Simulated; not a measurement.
# HoCo3B2, r2SCAN +U: a self-consistent calculation at fixed positions

Program: an electronic-structure code (development build), plane waves with its own PAW datasets. The cell matches entry 1510619 of the Crystallography Open Database, at 1.028 times its volume per atom.

## Input

Lengths are in Å, energies in eV and positions fractional. Keys for the starting density, mixing and convergence are left out.

```yaml
crystal:
  lattice:
    - [5.06420446, 0.0, 0.0]
    - [-2.53210223, 4.38573428, 0.0]
    - [0.0, 0.0, 3.05083501]
  atoms:
    - { symbol: Ho, position: [0.0, 0.0, 0.0], spin: 4.0 }
    - { symbol: Co, position: [0.5, 0.0, 0.5], spin: -3.0 }
    - { symbol: Co, position: [0.5, 0.5, 0.5], spin: 3.0 }
    - { symbol: Co, position: [0.0, 0.5, 0.5], spin: -3.0 }
    - { symbol: B, position: [0.3333, 0.6667, 0.0] }
    - { symbol: B, position: [0.6666, 0.3333, 0.0] }
kpoints:
  mp_grid: { grid: [4, 4, 6], shift: [0.0, 0.0, 0.0] }
magnetization:
  spin_polarized: true
scf:
  occupations: { method: fermi_dirac }
hamiltonian:
  pseudopotentials: { kind: paw }
  xc: r2scan
  hubbard:
    projectors: all-electron-ortho-atomic
    sites:
      - { species: Co, l: d, u_eff: 5.9 }
      - { species: Ho, l: f, u_eff: 2.6 }
basis:
  ecutwfc: 500
```

## Result

- Free energy: -27032.4642 eV per cell, -4505.4107 eV per atom (its zero depends on the PAW datasets)
- Energy extrapolated to zero smearing: -27032.4304 eV per cell
- Valence electrons: 78
- k-points at the start of the run: 52 (the crystal's symmetry wasn't imposed)
- Spin: collinear
- Total spin moment of the cell: about 2.8 μB

Electrons near each atom are the smooth valence density's integral over a sphere (radii in Å: Ho 1.40, Co 1.39, B 1.15). The spheres may overlap, only waves up to 11 Å⁻¹ are summed, and the values aren't ionic charges. The spin moments are the program's own, from other spheres that don't overlap.

| Atom | Electrons | Spin moment, μB |
|---|---|---|
| Ho 1 | 18.90 | 4.22 |
| Co 2 | 17.18 | -1.74 |
| Co 3 | 17.19 | 1.76 |
| Co 4 | 17.19 | -1.73 |
| B 5 | 2.95 | 0.03 |
| B 6 | 2.95 | 0.03 |

Long-wave Fourier components of the smooth valence density, as its integral over the cell times exp(-iG·r), in electrons:

| h k l | d, Å | Re | Im |
|---|---|---|---|
| 0 1 0 | 4.386 | -0.14 | 0.00 |
| 1 0 0 | 4.386 | -0.12 | 0.00 |
| 1 -1 0 | 4.386 | -0.11 | 0.00 |
| 0 0 1 | 3.051 | -21.7 | 0.00 |
| 1 1 0 | 2.532 | 2.19 | 0.00 |
| 1 -2 0 | 2.532 | 2.22 | 0.00 |
| 2 -1 0 | 2.532 | 2.23 | 0.00 |
| 0 1 1 | 2.505 | 22.0 | 0.00 |
| 0 1 -1 | 2.505 | 22.0 | 0.00 |
| 1 0 1 | 2.505 | 22.0 | 0.00 |
| 1 0 -1 | 2.505 | 22.0 | 0.00 |
| 1 -1 1 | 2.505 | 22.0 | 0.00 |
| 1 -1 -1 | 2.505 | 22.0 | 0.00 |
| 0 2 0 | 2.193 | 40.5 | 0.00 |

This state isn't known to be the ground state. An open f shell has many self-consistent states, and a run often ends in a higher one.
